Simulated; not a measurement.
# Ba2Hg2Ge2Se7S, a composed functional: a self-consistent calculation at fixed positions

Program: an electronic-structure code (development build), plane waves with its own PAW datasets. The cell is a crystal's, with a point defect. It was generated, and needn't be a real material.

## Input

Lengths are in Å, energies in eV and positions fractional. Keys for the starting density, mixing and convergence are left out.

```yaml
crystal:
  lattice:
    - [-11.398899, -0.197969, 0.077302]
    - [-0.119988, -5.38677, 3.232172]
    - [0.074076, 5.504947, 3.42722]
  atoms:
    - { symbol: Ba, position: [0.992715, 0.981082, 0.002479] }
    - { symbol: Ba, position: [0.503461, 0.022219, 0.018466] }
    - { symbol: Hg, position: [0.752573, 0.604718, 0.247242] }
    - { symbol: Hg, position: [0.246657, 0.271055, 0.598175] }
    - { symbol: Ge, position: [0.753816, 0.25782, 0.701174] }
    - { symbol: Ge, position: [0.249175, 0.680581, 0.248442] }
    - { symbol: Se, position: [0.413201, 0.921392, 0.450471] }
    - { symbol: Se, position: [0.587579, 0.467309, 0.918032] }
    - { symbol: Se, position: [0.073243, 0.911233, 0.446099] }
    - { symbol: S, position: [0.926119, 0.457403, 0.947536] }
    - { symbol: Se, position: [0.750205, 0.906698, 0.707543] }
    - { symbol: Se, position: [0.251852, 0.692455, 0.895474] }
    - { symbol: Se, position: [0.76172, 0.189024, 0.335228] }
    - { symbol: Se, position: [0.249352, 0.293388, 0.187738] }
kpoints:
  mp_grid: { grid: [2, 3, 3], shift: [0.5, 0.5, 0.0] }
magnetization:
  spin_polarized: false
scf:
  occupations: { method: fermi_dirac, width: 0.0662 }
  lower_state_search: "off"
hamiltonian:
  pseudopotentials: { kind: paw }
  xc:
    exchange: { pbe: { weight: 1.0, kappa: 0.879, mu: 0.1097 } }
    correlation: pbe
basis:
  ecutwfc: 420
```

## Result

- Free energy: -86176.6336 eV per cell, -6155.4738 eV per atom (its zero depends on the PAW datasets)
- Energy extrapolated to zero smearing: -86176.6336 eV per cell
- Valence electrons: 206
- k-points at the start of the run: 9
- Spin: not polarised

Electrons near each atom are the smooth valence density's integral over a sphere (radii in Å: Ba 1.40, Hg 1.40, Ge 1.40, Se 1.40, S 1.32). The spheres may overlap, only waves up to 11 Å⁻¹ are summed, and the values aren't ionic charges.

| Atom | Electrons |
|---|---|
| Ba 1 | 7.34 |
| Ba 2 | 7.33 |
| Hg 3 | 18.51 |
| Hg 4 | 18.60 |
| Ge 5 | 13.31 |
| Ge 6 | 13.16 |
| Se 7 | 14.99 |
| Se 8 | 15.03 |
| Se 9 | 14.95 |
| S 10 | 5.18 |
| Se 11 | 15.12 |
| Se 12 | 15.12 |
| Se 13 | 15.11 |
| Se 14 | 15.07 |

Long-wave Fourier components of the smooth valence density, as its integral over the cell times exp(-iG·r), in electrons:

| h k l | d, Å | Re | Im |
|---|---|---|---|
| 1 0 0 | 11.393 | -5.31 | -3.74 |
| 0 0 1 | 5.771 | -7.66 | -12.3 |
| 2 0 0 | 5.696 | -77.2 | -4.54 |
| 0 1 0 | 5.589 | 6.48 | -3.41 |
| 0 1 -1 | 5.441 | -45.1 | 3.30 |
| 1 0 -1 | 5.161 | 3.37 | 9.84 |
| 1 0 1 | 5.135 | -18.9 | -0.60 |
| 1 1 0 | 5.079 | 17.1 | 0.95 |
| 1 1 -1 | 4.979 | 26.9 | -2.66 |
| 1 -1 0 | 4.958 | -1.42 | -3.74 |
| 1 -1 1 | 4.843 | -13.6 | 1.50 |
| 2 0 -1 | 4.067 | 8.72 | -16.4 |
| 2 1 0 | 4.052 | 25.5 | 27.0 |
| 2 0 1 | 4.042 | 21.1 | -0.29 |

This state isn't known to be the ground state.
